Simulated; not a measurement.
# As2Li6H2Se, RPBE: a self-consistent calculation at fixed positions

Program: an electronic-structure code (development build), plane waves with its own PAW datasets. The cell is a stack of two films. It was generated, and needn't be a real material.

## Input

Lengths are in Å, energies in eV and positions fractional. Keys for the starting density, mixing and convergence are left out.

```yaml
crystal:
  lattice:
    - [4.571824, 0.020154, 0.02652]
    - [2.268456, -3.77933, -0.014785]
    - [0.072707, 0.088781, 12.196531]
  atoms:
    - { symbol: As, position: [0.934235, 0.492946, 0.294597] }
    - { symbol: As, position: [0.27314, 0.835292, 0.630029] }
    - { symbol: Li, position: [0.626382, 0.176465, 0.292373] }
    - { symbol: Li, position: [0.647188, 0.161801, 0.638119] }
    - { symbol: Li, position: [0.940949, 0.530207, 0.527718] }
    - { symbol: Li, position: [0.273865, 0.859644, 0.18961] }
    - { symbol: Li, position: [0.964466, 0.514005, 0.05076] }
    - { symbol: Li, position: [0.270815, 0.856161, 0.398581] }
    - { symbol: H, position: [0.566599, 0.915551, 0.750919] }
    - { symbol: H, position: [0.242185, 0.562589, 0.879467] }
    - { symbol: Se, position: [0.575101, 0.933221, 0.945141] }
kpoints:
  mp_grid: { grid: [5, 5, 2], shift: [0.5, 0.5, 0.5] }
magnetization:
  spin_polarized: false
scf:
  occupations: { method: fermi_dirac }
  lower_state_search: "off"
hamiltonian:
  pseudopotentials: { kind: paw }
  xc: rpbe
basis:
  ecutwfc: 420
```

## Result

- Free energy: -16465.1847 eV per cell, -1496.8350 eV per atom (its zero depends on the PAW datasets)
- Energy extrapolated to zero smearing: -16465.1633 eV per cell
- Valence electrons: 66
- k-points at the start of the run: 25
- Spin: not polarised

Electrons near each atom are the smooth valence density's integral over a sphere (radii in Å: As 1.40, Li 1.40, H 0.66, Se 1.40). The spheres may overlap, only waves up to 11 Å⁻¹ are summed, and the values aren't ionic charges.

| Atom | Electrons |
|---|---|
| As 1 | 14.07 |
| As 2 | 13.91 |
| Li 3 | 2.79 |
| Li 4 | 2.80 |
| Li 5 | 2.53 |
| Li 6 | 2.51 |
| Li 7 | 2.70 |
| Li 8 | 2.60 |
| H 9 | 0.50 |
| H 10 | 0.41 |
| Se 11 | 14.78 |

Long-wave Fourier components of the smooth valence density, as its integral over the cell times exp(-iG·r), in electrons:

| h k l | d, Å | Re | Im |
|---|---|---|---|
| 0 0 1 | 12.195 | -2.60 | -1.76 |
| 0 0 2 | 6.098 | -1.39 | 1.03 |
| 0 0 3 | 4.065 | 25.8 | 27.4 |
| 1 0 0 | 3.930 | -2.13 | -1.26 |
| 1 1 0 | 3.899 | -14.4 | -11.2 |
| 0 1 0 | 3.789 | 6.14 | 15.2 |
| 1 0 1 | 3.760 | -2.65 | -4.64 |
| 1 0 -1 | 3.721 | -18.8 | 25.4 |
| 1 1 1 | 3.716 | -18.0 | 16.3 |
| 1 1 -1 | 3.711 | -13.8 | -3.31 |
| 0 1 -1 | 3.633 | 15.6 | -18.2 |
| 0 1 1 | 3.603 | -0.02 | 16.3 |
| 1 0 2 | 3.330 | -24.8 | 0.17 |
| 1 1 2 | 3.288 | -9.27 | -15.4 |

This state isn't known to be the ground state.
